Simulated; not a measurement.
# SY, r2SCAN: a self-consistent calculation at fixed positions

Program: an electronic-structure code (development build), plane waves with its own PAW datasets. The cell is a known structure type with other elements put in, then strained and with its atoms displaced. It was generated, and needn't be a real material.

## Input

Lengths are in Å, energies in eV and positions fractional. Keys for the starting density, mixing and convergence are left out.

```yaml
crystal:
  lattice:
    - [3.890112, -0.00192, -0.003461]
    - [-0.00192, 3.903369, 0.001035]
    - [-0.003461, 0.001035, 3.896621]
  atoms:
    - { symbol: S, position: [0.945813, 0.944505, 0.999794] }
    - { symbol: "Y", position: [0.525087, 0.384667, 0.500937] }
kpoints:
  mp_grid: { grid: [5, 5, 5], shift: [0.0, 0.0, 0.5] }
magnetization:
  spin_polarized: false
scf:
  occupations: { method: fermi_dirac, width: 0.0357 }
  lower_state_search: "off"
hamiltonian:
  pseudopotentials: { kind: paw }
  xc: r2scan
basis:
  ecutwfc: 500
```

## Result

- Free energy: -4767.9129 eV per cell, -2383.9565 eV per atom (its zero depends on the PAW datasets)
- Energy extrapolated to zero smearing: -4767.9074 eV per cell
- Valence electrons: 17
- k-points at the start of the run: 63
- Spin: not polarised

Electrons near each atom are the smooth valence density's integral over a sphere (radii in Å: S 1.32, Y 1.40). The spheres may overlap, only waves up to 11 Å⁻¹ are summed, and the values aren't ionic charges.

| Atom | Electrons |
|---|---|
| S 1 | 5.17 |
| Y 2 | 8.65 |

Long-wave Fourier components of the smooth valence density, as its integral over the cell times exp(-iG·r), in electrons:

| h k l | d, Å | Re | Im |
|---|---|---|---|
| 0 1 0 | 3.903 | -1.37 | -3.15 |
| 0 0 1 | 3.897 | -2.84 | 0.05 |
| 1 0 0 | 3.890 | -2.96 | 2.37 |
| 0 1 1 | 2.758 | 5.63 | 3.87 |
| 0 1 -1 | 2.757 | 5.58 | 3.90 |
| 1 -1 0 | 2.757 | 5.16 | -3.63 |
| 1 0 -1 | 2.756 | 6.72 | 0.02 |
| 1 1 0 | 2.754 | 5.66 | 3.92 |
| 1 0 1 | 2.751 | 6.69 | -0.03 |
| 1 -1 -1 | 2.252 | -1.10 | 2.68 |
| 1 1 -1 | 2.250 | -2.05 | -1.17 |
| 1 -1 1 | 2.249 | -1.08 | 2.71 |
| 1 1 1 | 2.248 | -2.08 | -1.13 |
| 0 2 0 | 1.952 | 0.81 | 3.17 |

This state isn't known to be the ground state.
